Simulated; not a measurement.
# FeF6RbNa, LDA: a self-consistent calculation at fixed positions

Program: an electronic-structure code (development build), plane waves with its own PAW datasets. The cell is a crystal's, with a point defect. It was generated, and needn't be a real material.

## Input

Lengths are in Å, energies in eV and positions fractional. Keys for the starting density, mixing and convergence are left out.

```yaml
crystal:
  lattice:
    - [-0.038193, 4.342007, 4.418727]
    - [4.344616, 0.015756, 4.364778]
    - [4.386171, 4.329614, -0.025799]
  atoms:
    - { symbol: Fe, position: [0.009396, 0.002789, 0.998162] }
    - { symbol: F, position: [0.770217, 0.217286, 0.231456] }
    - { symbol: F, position: [0.234339, 0.762723, 0.229158] }
    - { symbol: F, position: [0.230778, 0.766816, 0.774341] }
    - { symbol: F, position: [0.766703, 0.249607, 0.759756] }
    - { symbol: F, position: [0.227034, 0.229041, 0.775275] }
    - { symbol: F, position: [0.773596, 0.778041, 0.209742] }
    - { symbol: Rb, position: [0.745285, 0.762023, 0.745666] }
    - { symbol: Na, position: [0.493044, 0.490196, 0.509134] }
kpoints:
  mp_grid: { grid: [4, 4, 4], shift: [0.5, 0.5, 0.0] }
magnetization:
  spin_polarized: false
scf:
  occupations: { method: fermi_dirac }
  lower_state_search: "off"
hamiltonian:
  pseudopotentials: { kind: paw }
  xc: lda
basis:
  ecutwfc: 420
```

## Result

- Free energy: -13821.3717 eV per cell, -1535.7080 eV per atom (its zero depends on the PAW datasets)
- Energy extrapolated to zero smearing: -13821.1844 eV per cell
- Valence electrons: 76
- k-points at the start of the run: 32
- Spin: not polarised

Electrons near each atom are the smooth valence density's integral over a sphere (radii in Å: Fe 1.40, F 0.96, Rb 1.40, Na 1.40). The spheres may overlap, only waves up to 11 Å⁻¹ are summed, and the values aren't ionic charges.

| Atom | Electrons |
|---|---|
| Fe 1 | 15.68 |
| F 2 | 6.58 |
| F 3 | 6.58 |
| F 4 | 6.57 |
| F 5 | 6.57 |
| F 6 | 6.59 |
| F 7 | 6.56 |
| Rb 8 | 7.43 |
| Na 9 | 8.28 |

Long-wave Fourier components of the smooth valence density, as its integral over the cell times exp(-iG·r), in electrons:

| h k l | d, Å | Re | Im |
|---|---|---|---|
| 1 0 0 | 5.088 | 10.5 | 5.35 |
| 0 0 1 | 5.069 | 11.4 | 7.21 |
| 1 1 1 | 5.030 | 11.1 | -7.55 |
| 0 1 0 | 5.006 | 10.9 | 5.72 |
| 1 1 0 | 4.404 | 27.5 | 0.42 |
| 0 1 1 | 4.384 | 27.6 | 0.12 |
| 1 0 1 | 4.328 | 27.2 | -1.16 |
| 1 0 -1 | 3.136 | 12.4 | -0.17 |
| 2 1 1 | 3.097 | 11.8 | -0.57 |
| 1 1 2 | 3.081 | 12.0 | -0.27 |
| 1 2 1 | 3.079 | 12.0 | -1.94 |
| 1 -1 0 | 3.079 | 11.7 | 0.26 |
| 0 1 -1 | 3.077 | 12.0 | 2.31 |
| 2 1 0 | 2.668 | 2.14 | -5.79 |

This state isn't known to be the ground state.
